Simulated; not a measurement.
# VF6Cs2Tl, PBE: a self-consistent calculation at fixed positions

Program: an electronic-structure code (development build), plane waves with its own PAW datasets. The cell is strained, with displaced atoms. It was generated, and needn't be a real material.

## Input

Lengths are in Å, energies in eV and positions fractional. Keys for the starting density, mixing and convergence are left out.

```yaml
crystal:
  lattice:
    - [0.005656, 4.468508, 4.496072]
    - [4.530409, -0.009003, 4.51073]
    - [4.541302, 4.49406, -0.019896]
  atoms:
    - { symbol: V, position: [0.955909, 0.022081, 0.020544] }
    - { symbol: F, position: [0.816077, 0.197152, 0.197823] }
    - { symbol: F, position: [0.204377, 0.817471, 0.215613] }
    - { symbol: F, position: [0.199409, 0.781072, 0.791782] }
    - { symbol: F, position: [0.797004, 0.206967, 0.806995] }
    - { symbol: F, position: [0.193032, 0.223558, 0.805619] }
    - { symbol: F, position: [0.761192, 0.809331, 0.216888] }
    - { symbol: Cs, position: [0.24654, 0.241182, 0.263225] }
    - { symbol: Cs, position: [0.754011, 0.745548, 0.745793] }
    - { symbol: Tl, position: [0.478018, 0.510383, 0.517158] }
kpoints:
  mp_grid: { grid: [4, 4, 4], shift: [0.0, 0.0, 0.0] }
magnetization:
  spin_polarized: false
scf:
  occupations: { method: fermi_dirac }
  lower_state_search: "off"
hamiltonian:
  pseudopotentials: { kind: paw }
  xc: pbe
basis:
  ecutwfc: 420
```

## Result

- Free energy: -30555.3716 eV per cell, -3055.5372 eV per atom (its zero depends on the PAW datasets)
- Energy extrapolated to zero smearing: -30555.1885 eV per cell
- Valence electrons: 86
- k-points at the start of the run: 36
- Spin: not polarised

Electrons near each atom are the smooth valence density's integral over a sphere (radii in Å: V 1.40, F 0.96, Cs 1.40, Tl 1.40). The spheres may overlap, only waves up to 11 Å⁻¹ are summed, and the values aren't ionic charges.

| Atom | Electrons |
|---|---|
| V 1 | 14.72 |
| F 2 | 6.88 |
| F 3 | 6.71 |
| F 4 | 6.69 |
| F 5 | 6.82 |
| F 6 | 6.71 |
| F 7 | 6.75 |
| Cs 8 | 6.70 |
| Cs 9 | 6.70 |
| Tl 10 | 11.20 |

Long-wave Fourier components of the smooth valence density, as its integral over the cell times exp(-iG·r), in electrons:

| h k l | d, Å | Re | Im |
|---|---|---|---|
| 0 0 1 | 5.230 | 11.0 | -0.62 |
| 0 1 0 | 5.213 | 12.0 | -1.19 |
| 1 1 1 | 5.199 | 8.89 | 0.03 |
| 1 0 0 | 5.191 | 11.7 | 1.52 |
| 0 1 1 | 4.533 | 23.1 | -9.60 |
| 1 1 0 | 4.513 | 23.0 | 0.42 |
| 1 0 1 | 4.486 | 23.8 | 3.59 |
| 1 0 -1 | 3.200 | 14.4 | 4.65 |
| 1 2 1 | 3.196 | 13.5 | -3.90 |
| 1 1 2 | 3.194 | 14.3 | -1.99 |
| 0 1 -1 | 3.194 | 15.2 | 1.51 |
| 1 -1 0 | 3.183 | 14.6 | 7.76 |
| 2 1 1 | 3.169 | 13.3 | 3.60 |
| 0 1 2 | 2.735 | -1.04 | -3.66 |

This state isn't known to be the ground state.
